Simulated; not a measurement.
# Ag2O2S2La2, PBE: a self-consistent calculation at fixed positions

Program: an electronic-structure code (development build), plane waves with its own PAW datasets. The cell is a slab in vacuum. It was generated, and needn't be a real material.

## Input

Lengths are in Å, energies in eV and positions fractional. Keys for the starting density, mixing and convergence are left out.

```yaml
crystal:
  lattice:
    - [4.150852, 0.0, 0.0]
    - [-0.004192, 4.102234, 0.0]
    - [0.0, 0.0, 24.53254841]
  atoms:
    - { symbol: Ag, position: [0.739831, 0.244103, 0.34999189] }
    - { symbol: Ag, position: [0.241928, 0.745246, 0.34647848] }
    - { symbol: O, position: [0.758441, 0.255218, 0.53657282] }
    - { symbol: O, position: [0.251572, 0.766589, 0.53508295] }
    - { symbol: S, position: [0.226075, 0.276355, 0.42346123] }
    - { symbol: S, position: [0.768451, 0.745094, 0.65352152] }
    - { symbol: La, position: [0.255081, 0.275074, 0.58897831] }
    - { symbol: La, position: [0.745013, 0.748039, 0.48676915] }
kpoints:
  mp_grid: { grid: [4, 5, 1], shift: [0.0, 0.0, 0.0] }
magnetization:
  spin_polarized: false
scf:
  occupations: { method: methfessel_paxton, width: 0.1735 }
  lower_state_search: "off"
hamiltonian:
  pseudopotentials: { kind: paw }
  xc: pbe
efield:
  axis: 3
  dipole_correction: true
basis:
  ecutwfc: 420
```

## Result

- Free energy: -30628.2131 eV per cell, -3828.5266 eV per atom (its zero depends on the PAW datasets)
- Energy extrapolated to zero smearing: -30628.2065 eV per cell
- Valence electrons: 84
- k-points at the start of the run: 11
- Spin: not polarised

Electrons near each atom are the smooth valence density's integral over a sphere (radii in Å: Ag 1.40, O 0.95, S 1.32, La 1.40). The spheres may overlap, only waves up to 11 Å⁻¹ are summed, and the values aren't ionic charges.

| Atom | Electrons |
|---|---|
| Ag 1 | 17.92 |
| Ag 2 | 17.90 |
| O 3 | 5.67 |
| O 4 | 5.67 |
| S 5 | 5.22 |
| S 6 | 5.03 |
| La 7 | 8.16 |
| La 8 | 8.25 |

Long-wave Fourier components of the smooth valence density, as the integral over the cell of the density times exp(-iG·r), in electrons:

| h k l | d, Å | Re | Im |
|---|---|---|---|
| 0 0 1 | 24.532 | -62.0 | -21.1 |
| 0 0 2 | 12.266 | 14.2 | 21.5 |
| 0 0 3 | 8.178 | 21.6 | 0.33 |
| 0 0 4 | 6.133 | -22.2 | -26.0 |
| 0 0 5 | 4.907 | -3.57 | 34.2 |
| 1 0 0 | 4.151 | 0.71 | 0.03 |
| 0 1 0 | 4.102 | -1.33 | 0.15 |
| 1 0 1 | 4.093 | -2.12 | 0.27 |
| 1 0 -1 | 4.093 | 1.06 | -0.17 |
| 0 0 6 | 4.089 | 26.7 | -19.3 |
| 0 1 1 | 4.046 | -0.06 | 0.17 |
| 0 1 -1 | 4.046 | 2.23 | 0.77 |
| 1 0 2 | 3.932 | 0.50 | 0.21 |
| 1 0 -2 | 3.932 | -0.20 | 0.42 |

This state isn't known to be the ground state.
